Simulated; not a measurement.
# IrO6Ga2Sr, PBE: a self-consistent calculation at fixed positions

Program: an electronic-structure code (development build), plane waves with its own PAW datasets. The cell is a known structure type with other elements put in, at an estimated volume. It was generated, and needn't be a real material.

## Input

Lengths are in Å, energies in eV and positions fractional. Keys for the starting density, mixing and convergence are left out.

```yaml
crystal:
  lattice:
    - [5.531311, 0.0, 0.0]
    - [2.725426, 4.81326, 0.0]
    - [2.725426, 1.588785, 4.543479]
  atoms:
    - { symbol: Ir, position: [0.5, 0.5, 0.5] }
    - { symbol: O, position: [0.7222, 0.7222, 0.2747] }
    - { symbol: O, position: [0.2747, 0.7222, 0.7222] }
    - { symbol: O, position: [0.7222, 0.2747, 0.7222] }
    - { symbol: O, position: [0.2778, 0.2778, 0.7253] }
    - { symbol: O, position: [0.2778, 0.7253, 0.2778] }
    - { symbol: O, position: [0.7253, 0.2778, 0.2778] }
    - { symbol: Ga, position: [0.2505, 0.2505, 0.2505] }
    - { symbol: Ga, position: [0.7495, 0.7495, 0.7495] }
    - { symbol: Sr, position: [0.0, 0.0, 0.0] }
kpoints:
  mp_grid: { grid: [4, 4, 4], shift: [0.5, 0.5, 0.5] }
magnetization:
  spin_polarized: false
scf:
  occupations: { method: gaussian, width: 0.0119 }
  lower_state_search: "off"
hamiltonian:
  pseudopotentials: { kind: paw }
  xc: pbe
basis:
  ecutwfc: 420
```

## Result

- Free energy: -26441.1601 eV per cell, -2644.1160 eV per atom (its zero depends on the PAW datasets)
- Energy extrapolated to zero smearing: -26441.1599 eV per cell
- Valence electrons: 89
- k-points at the start of the run: 10
- Spin: not polarised

Electrons near each atom are the smooth valence density's integral over a sphere (radii in Å: Ir 1.40, O 0.95, Ga 1.40, Sr 1.40). The spheres may overlap, only waves up to 11 Å⁻¹ are summed, and the values aren't ionic charges.

| Atom | Electrons |
|---|---|
| Ir 1 | 19.29 |
| O 2 | 5.85 |
| O 3 | 5.85 |
| O 4 | 5.85 |
| O 5 | 5.85 |
| O 6 | 5.85 |
| O 7 | 5.85 |
| Ga 8 | 11.48 |
| Ga 9 | 11.48 |
| Sr 10 | 8.74 |

Long-wave Fourier components of the smooth valence density, as its integral over the cell times exp(-iG·r), in electrons:

| h k l | d, Å | Re | Im |
|---|---|---|---|
| 0 0 1 | 4.543 | -11.3 | 0.00 |
| 0 1 0 | 4.543 | -11.3 | 0.00 |
| 1 0 0 | 4.543 | -11.3 | 0.00 |
| 1 1 1 | 4.500 | -11.8 | 0.00 |
| 0 1 1 | 3.925 | 8.53 | 0.00 |
| 1 0 1 | 3.925 | 8.53 | 0.00 |
| 1 1 0 | 3.925 | 8.53 | 0.00 |
| 0 1 -1 | 2.786 | 22.9 | 0.00 |
| 1 0 -1 | 2.786 | 22.9 | 0.00 |
| 1 -1 0 | 2.786 | 22.9 | 0.00 |
| 1 1 2 | 2.765 | 23.0 | 0.00 |
| 1 2 1 | 2.765 | 23.0 | 0.00 |
| 2 1 1 | 2.765 | 23.0 | 0.00 |
| 1 1 -1 | 2.375 | -2.76 | 0.00 |

This state isn't known to be the ground state.
